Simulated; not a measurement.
# Ti2Al2B2, r2SCAN0: a self-consistent calculation at fixed positions

Program: an electronic-structure code (development build), plane waves with its own PAW datasets. The cell is a known structure type with other elements put in, at an estimated volume. It was generated, and needn't be a real material.

## Input

Lengths are in Å, energies in eV and positions fractional. Keys for the starting density, mixing and convergence are left out.

```yaml
crystal:
  lattice:
    - [3.139524, 0.0, 0.0]
    - [1.569762, -6.834719, 0.0]
    - [0.0, 0.0, -3.032006]
  atoms:
    - { symbol: Ti, position: [0.0891, 0.8218, 0.75], spin: 1.0 }
    - { symbol: Ti, position: [0.9109, 0.1782, 0.25], spin: -1.0 }
    - { symbol: Al, position: [0.304, 0.392, 0.75], spin: 0.0 }
    - { symbol: Al, position: [0.696, 0.608, 0.25], spin: 0.0 }
    - { symbol: B, position: [0.465, 0.07, 0.75], spin: 0.0 }
    - { symbol: B, position: [0.535, 0.93, 0.25], spin: 0.0 }
kpoints:
  mp_grid: { grid: [4, 2, 4], shift: [0, 0, 0] }
magnetization:
  spin_polarized: true
scf:
  occupations: { method: fermi_dirac }
hamiltonian:
  pseudopotentials: { kind: paw }
  xc: r2scan0
basis:
  ecutwfc: 500
```

## Result

The hybrid ran on the mesh above. Its free energy and density were then corrected to a 6×3×6 mesh, by adding the change that an r2SCAN run showed between the two meshes.

- Free energy: -6402.8618 eV per cell, -1067.1436 eV per atom (its zero depends on the PAW datasets)
- Valence electrons: 36
- k-points at the start of the run: 18
- Spin: collinear
- Total spin moment of the cell: about 0.0 μB

Electrons near each atom are the smooth valence density's integral over a sphere (radii in Å: Ti 1.40, Al 1.40, B 1.15). The spheres may overlap, only waves up to 11 Å⁻¹ are summed, and the values aren't ionic charges. The spin moments are the program's own, from other spheres that don't overlap.

| Atom | Electrons | Spin moment, μB |
|---|---|---|
| Ti 1 | 11.50 | 0.06 |
| Ti 2 | 11.50 | -0.06 |
| Al 3 | 2.63 | 0.00 |
| Al 4 | 2.63 | 0.00 |
| B 5 | 3.37 | 0.00 |
| B 6 | 3.37 | 0.00 |

Long-wave Fourier components of the smooth valence density, as its integral over the cell times exp(-iG·r), in electrons:

| h k l | d, Å | Re | Im |
|---|---|---|---|
| 0 1 0 | 6.835 | 10.6 | 0.00 |
| 0 2 0 | 3.417 | -7.51 | 0.00 |
| 1 0 0 | 3.060 | 9.33 | 0.00 |
| 1 1 0 | 3.060 | 9.32 | 0.00 |
| 0 1 1 | 2.772 | -10.7 | 0.00 |
| 0 1 -1 | 2.772 | 10.7 | 0.00 |
| 1 2 0 | 2.585 | -2.70 | 0.00 |
| 1 -1 0 | 2.585 | -2.70 | 0.00 |
| 0 3 0 | 2.278 | -10.5 | 0.00 |
| 0 2 1 | 2.268 | -7.35 | 0.00 |
| 0 2 -1 | 2.268 | 7.35 | 0.00 |
| 1 0 1 | 2.154 | 5.63 | 0.00 |
| 1 0 -1 | 2.154 | -5.63 | 0.00 |
| 1 1 1 | 2.154 | -5.63 | 0.00 |

This state isn't known to be the ground state.
